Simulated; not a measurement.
# GeTb, PBE: a self-consistent calculation at fixed positions

Program: an electronic-structure code (development build), plane waves with its own PAW datasets. The cell is a known structure type with other elements put in, then strained and with its atoms displaced. It was generated, and needn't be a real material.

## Input

Lengths are in Å, energies in eV and positions fractional. Keys for the starting density, mixing and convergence are left out.

```yaml
crystal:
  lattice:
    - [3.475428, 0.003573, -0.0007]
    - [0.003573, 3.472268, 0.004981]
    - [-0.0007, 0.004981, 3.472846]
  atoms:
    - { symbol: Ge, position: [0.008766, 0.003062, 0.02575] }
    - { symbol: Tb, position: [0.474901, 0.518358, 0.47403] }
kpoints:
  mp_grid: { grid: [5, 5, 5], shift: [0.5, 0.0, 0.5] }
magnetization:
  spin_polarized: false
scf:
  occupations: { method: fermi_dirac }
  lower_state_search: "off"
hamiltonian:
  pseudopotentials: { kind: paw }
  xc: pbe
basis:
  ecutwfc: 420
```

## Result

- Free energy: -14234.9569 eV per cell, -7117.4784 eV per atom (its zero depends on the PAW datasets)
- Energy extrapolated to zero smearing: -14234.5910 eV per cell
- Valence electrons: 33
- k-points at the start of the run: 63
- Spin: not polarised

Electrons near each atom are the smooth valence density's integral over a sphere (radii in Å: Ge 1.40, Tb 1.40). The spheres may overlap, only waves up to 11 Å⁻¹ are summed, and the values aren't ionic charges.

| Atom | Electrons |
|---|---|
| Ge 1 | 12.98 |
| Tb 2 | 17.01 |

Long-wave Fourier components of the smooth valence density, as its integral over the cell times exp(-iG·r), in electrons:

| h k l | d, Å | Re | Im |
|---|---|---|---|
| 1 0 0 | 3.475 | -2.26 | -2.63 |
| 0 0 1 | 3.473 | -2.37 | -3.83 |
| 0 1 0 | 3.472 | -2.32 | 1.30 |
| 0 1 1 | 2.459 | 18.1 | -1.07 |
| 1 1 0 | 2.459 | 18.2 | -0.22 |
| 1 0 -1 | 2.457 | 18.2 | 0.85 |
| 1 0 1 | 2.456 | 17.6 | 1.24 |
| 1 -1 0 | 2.454 | 17.9 | 2.32 |
| 0 1 -1 | 2.452 | 17.8 | -1.47 |
| 1 1 1 | 2.009 | -0.62 | -3.29 |
| 1 -1 -1 | 2.006 | -0.58 | 0.05 |
| 1 1 -1 | 2.005 | -0.54 | 1.57 |
| 1 -1 1 | 2.002 | 0.01 | -4.71 |
| 2 0 0 | 1.738 | 12.3 | 1.23 |

This state isn't known to be the ground state.
